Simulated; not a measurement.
# Yb2S4Na2, PBE +U: a self-consistent calculation at fixed positions

Program: an electronic-structure code (development build), plane waves with its own PAW datasets. The cell matches entry 4030532 of the Crystallography Open Database, at 0.971 times its volume per atom. It carries a charge of +2 e.

## Input

Lengths are in Å, energies in eV and positions fractional. Keys for the starting density, mixing and convergence are left out.

```yaml
crystal:
  lattice:
    - [1.93125509, 1.11501121, 6.51342661]
    - [-3.86251018, 2.23002241, 13.02685321]
    - [0.0, -2.23002241, 6.51342661]
  atoms:
    - { symbol: Yb, position: [0.0, 0.0, 0.0], spin: 1.0 }
    - { symbol: Yb, position: [0.0, 0.5, 0.0], spin: 1.0 }
    - { symbol: S, position: [0.25723, 0.128615, 0.25723] }
    - { symbol: S, position: [0.25723, 0.628615, 0.25723] }
    - { symbol: S, position: [0.74277, 0.371385, 0.74277] }
    - { symbol: S, position: [0.74277, 0.871385, 0.74277] }
    - { symbol: Na, position: [0.5, 0.25, 0.5] }
    - { symbol: Na, position: [0.5, 0.75, 0.5] }
kpoints:
  mp_grid: { grid: [6, 3, 6], shift: [0.0, 0.0, 0.0] }
magnetization:
  spin_polarized: true
scf:
  occupations: { method: fermi_dirac }
hamiltonian:
  pseudopotentials: { kind: paw }
  xc: pbe
  hubbard:
    projectors: all-electron-ortho-atomic
    sites: [{ species: Yb, l: f, u_eff: 5.95 }]
total_charge: 2
basis:
  ecutwfc: 420
```

## Result

- Free energy: -34196.0745 eV per cell, -4274.5093 eV per atom (its zero depends on the PAW datasets)
- Energy extrapolated to zero smearing: -34195.9797 eV per cell
- Valence electrons: 88
- k-points at the start of the run: 34
- Spin: collinear
- Total spin moment of the cell: about 1.5 μB

Electrons near each atom are the smooth valence density's integral over a sphere (radii in Å: Yb 1.40, S 1.32, Na 1.40). The spheres may overlap, only waves up to 11 Å⁻¹ are summed, and the values aren't ionic charges. The spin moments are the program's own, from other spheres that don't overlap.

| Atom | Electrons | Spin moment, μB |
|---|---|---|
| Yb 1 | 21.83 | 0.96 |
| Yb 2 | 21.83 | 0.96 |
| S 3 | 5.22 | -0.09 |
| S 4 | 5.22 | -0.09 |
| S 5 | 5.22 | -0.09 |
| S 6 | 5.22 | -0.09 |
| Na 7 | 8.25 | 0.00 |
| Na 8 | 8.25 | 0.00 |

Long-wave Fourier components of the smooth valence density, as the integral over the cell of the density times exp(-iG·r), in electrons:

| h k l | d, Å | Re | Im |
|---|---|---|---|
| 1 2 1 | 6.513 | 29.4 | 0.00 |
| 0 0 1 | 3.297 | 19.7 | 0.00 |
| 1 0 0 | 3.297 | 19.7 | 0.00 |
| 0 2 0 | 3.297 | 19.7 | 0.00 |
| 2 4 2 | 3.257 | 36.3 | 0.00 |
| 1 2 0 | 3.165 | 35.7 | 0.00 |
| 0 2 1 | 3.165 | 35.7 | 0.00 |
| 1 0 1 | 3.165 | 35.7 | 0.00 |
| 2 2 1 | 2.760 | 52.4 | 0.00 |
| 1 2 2 | 2.760 | 52.4 | 0.00 |
| 1 4 1 | 2.760 | 52.4 | 0.00 |
| 2 4 1 | 2.541 | 14.9 | 0.00 |
| 1 4 2 | 2.541 | 14.9 | 0.00 |
| 2 2 2 | 2.541 | 14.9 | 0.00 |

This state isn't known to be the ground state.
